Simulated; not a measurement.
# F8Os2Ba2, PBE: a self-consistent calculation at fixed positions

Program: an electronic-structure code (development build), plane waves with its own PAW datasets. The cell is a known structure type with other elements put in, then strained and with its atoms displaced. It was generated, and needn't be a real material.

## Input

Lengths are in Å, energies in eV and positions fractional. Keys for the starting density, mixing and convergence are left out.

```yaml
crystal:
  lattice:
    - [-5.875878, -0.057255, 0.08047]
    - [-0.058483, 0.042002, 4.177972]
    - [0.04374, 7.508034, 2.162653]
  atoms:
    - { symbol: F, position: [0.973884, 0.076953, 0.817161] }
    - { symbol: F, position: [0.487628, 0.901312, 0.160893] }
    - { symbol: F, position: [0.267765, 0.670322, 0.637192] }
    - { symbol: F, position: [0.768165, 0.371821, 0.32035] }
    - { symbol: Os, position: [0.014394, 0.601585, 0.833839] }
    - { symbol: Os, position: [0.502025, 0.398721, 0.174551] }
    - { symbol: Ba, position: [0.556786, 0.182709, 0.704951] }
    - { symbol: Ba, position: [0.030315, 0.824927, 0.292739] }
    - { symbol: F, position: [0.783105, 0.676209, 0.591924] }
    - { symbol: F, position: [0.303153, 0.297409, 0.399757] }
    - { symbol: F, position: [0.117441, 0.471489, 0.052663] }
    - { symbol: F, position: [0.644611, 0.482022, 0.957129] }
kpoints:
  mp_grid: { grid: [3, 5, 3], shift: [0.5, 0.5, 0.5] }
magnetization:
  spin_polarized: false
scf:
  occupations: { method: fermi_dirac }
  lower_state_search: "off"
hamiltonian:
  pseudopotentials: { kind: paw }
  xc: pbe
basis:
  ecutwfc: 420
```

## Result

- Free energy: -41134.2345 eV per cell, -3427.8529 eV per atom (its zero depends on the PAW datasets)
- Energy extrapolated to zero smearing: -41134.1882 eV per cell
- Valence electrons: 108
- k-points at the start of the run: 23
- Spin: not polarised

Electrons near each atom are the smooth valence density's integral over a sphere (radii in Å: F 0.96, Os 1.40, Ba 1.40). The spheres may overlap, only waves up to 11 Å⁻¹ are summed, and the values aren't ionic charges.

| Atom | Electrons |
|---|---|
| F 1 | 6.76 |
| F 2 | 6.74 |
| F 3 | 6.70 |
| F 4 | 6.80 |
| Os 5 | 15.42 |
| Os 6 | 15.35 |
| Ba 7 | 7.39 |
| Ba 8 | 7.37 |
| F 9 | 6.72 |
| F 10 | 6.74 |
| F 11 | 6.91 |
| F 12 | 6.81 |

Long-wave Fourier components of the smooth valence density, as its integral over the cell times exp(-iG·r), in electrons:

| h k l | d, Å | Re | Im |
|---|---|---|---|
| 0 0 1 | 7.485 | 10.1 | -1.54 |
| 1 0 0 | 5.873 | 0.14 | 1.60 |
| 1 0 -1 | 4.666 | 3.76 | -18.5 |
| 1 0 1 | 4.577 | -1.41 | 21.0 |
| 0 1 1 | 4.044 | -21.3 | 0.18 |
| 0 1 0 | 4.002 | -27.3 | -0.51 |
| 0 0 2 | 3.742 | -17.3 | -2.01 |
| 1 1 1 | 3.365 | -1.59 | -5.51 |
| 1 1 0 | 3.358 | 1.91 | 13.1 |
| 1 -1 -1 | 3.297 | -1.20 | 9.87 |
| 1 -1 0 | 3.259 | -2.15 | -15.5 |
| 0 1 2 | 3.235 | 1.50 | 1.89 |
| 1 0 -2 | 3.185 | 2.74 | -25.0 |
| 0 1 -1 | 3.171 | 4.30 | -3.87 |

This state isn't known to be the ground state.
